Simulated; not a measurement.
# Mg6Te6, r2SCAN: a self-consistent calculation at fixed positions

Program: an electronic-structure code (development build), plane waves with its own PAW datasets. The cell is a slab in vacuum. It was generated, and needn't be a real material.

## Input

Lengths are in Å, energies in eV and positions fractional. Keys for the starting density, mixing and convergence are left out.

```yaml
crystal:
  lattice:
    - [4.521253, 0.0, 0.0]
    - [-2.221015, -3.883486, 0.0]
    - [0.0, 0.0, 36.36978031]
  atoms:
    - { symbol: Mg, position: [0.650521, 0.329609, 0.36365143] }
    - { symbol: Mg, position: [0.594694, 0.256287, 0.5629183] }
    - { symbol: Mg, position: [0.611004, 0.217247, 0.76628949] }
    - { symbol: Mg, position: [0.360974, 0.658541, 0.26654878] }
    - { symbol: Mg, position: [0.340016, 0.621883, 0.46708639] }
    - { symbol: Mg, position: [0.254752, 0.565672, 0.66391597] }
    - { symbol: Te, position: [0.690297, 0.382395, 0.23371051] }
    - { symbol: Te, position: [0.635207, 0.300248, 0.43666122] }
    - { symbol: Te, position: [0.648849, 0.270673, 0.6411571] }
    - { symbol: Te, position: [0.310362, 0.645528, 0.33687569] }
    - { symbol: Te, position: [0.290407, 0.55052, 0.53463739] }
    - { symbol: Te, position: [0.294748, 0.60192, 0.74133985] }
kpoints:
  mp_grid: { grid: [5, 5, 1], shift: [0.0, 0.0, 0.0] }
magnetization:
  spin_polarized: false
scf:
  occupations: { method: fermi_dirac }
  lower_state_search: "off"
hamiltonian:
  pseudopotentials: { kind: paw }
  xc: r2scan
efield:
  axis: 3
  dipole_correction: true
basis:
  ecutwfc: 500
```

## Result

- Free energy: -53536.4463 eV per cell, -4461.3705 eV per atom (its zero depends on the PAW datasets)
- Energy extrapolated to zero smearing: -53536.3717 eV per cell
- Valence electrons: 156
- k-points at the start of the run: 13
- Spin: not polarised

Electrons near each atom are the smooth valence density's integral over a sphere (radii in Å: Mg 1.40, Te 1.40). The spheres may overlap, only waves up to 11 Å⁻¹ are summed, and the values aren't ionic charges.

| Atom | Electrons |
|---|---|
| Mg 1 | 8.93 |
| Mg 2 | 8.88 |
| Mg 3 | 8.85 |
| Mg 4 | 8.95 |
| Mg 5 | 9.02 |
| Mg 6 | 8.96 |
| Te 7 | 14.11 |
| Te 8 | 14.29 |
| Te 9 | 14.31 |
| Te 10 | 14.32 |
| Te 11 | 14.36 |
| Te 12 | 14.28 |

Long-wave Fourier components of the smooth valence density, as its integral over the cell times exp(-iG·r), in electrons:

| h k l | d, Å | Re | Im |
|---|---|---|---|
| 0 0 1 | 36.370 | -78.4 | -1.17 |
| 0 0 2 | 18.185 | -25.5 | 0.30 |
| 0 0 3 | 12.123 | 15.3 | -0.81 |
| 0 0 4 | 9.092 | 24.5 | 1.61 |
| 0 0 5 | 7.274 | -0.71 | 0.84 |
| 0 0 6 | 6.062 | -14.6 | -1.44 |
| 0 0 7 | 5.196 | -19.6 | -1.27 |
| 0 0 8 | 4.546 | 15.7 | -2.68 |
| 0 0 9 | 4.041 | 47.9 | 11.2 |
| 1 0 0 | 3.925 | -55.5 | -9.02 |
| 1 0 1 | 3.902 | 37.8 | 10.0 |
| 1 0 -1 | 3.902 | 20.6 | 5.34 |
| 1 -1 0 | 3.890 | -49.0 | 7.44 |
| 0 1 0 | 3.884 | -60.1 | -17.6 |

This state isn't known to be the ground state.
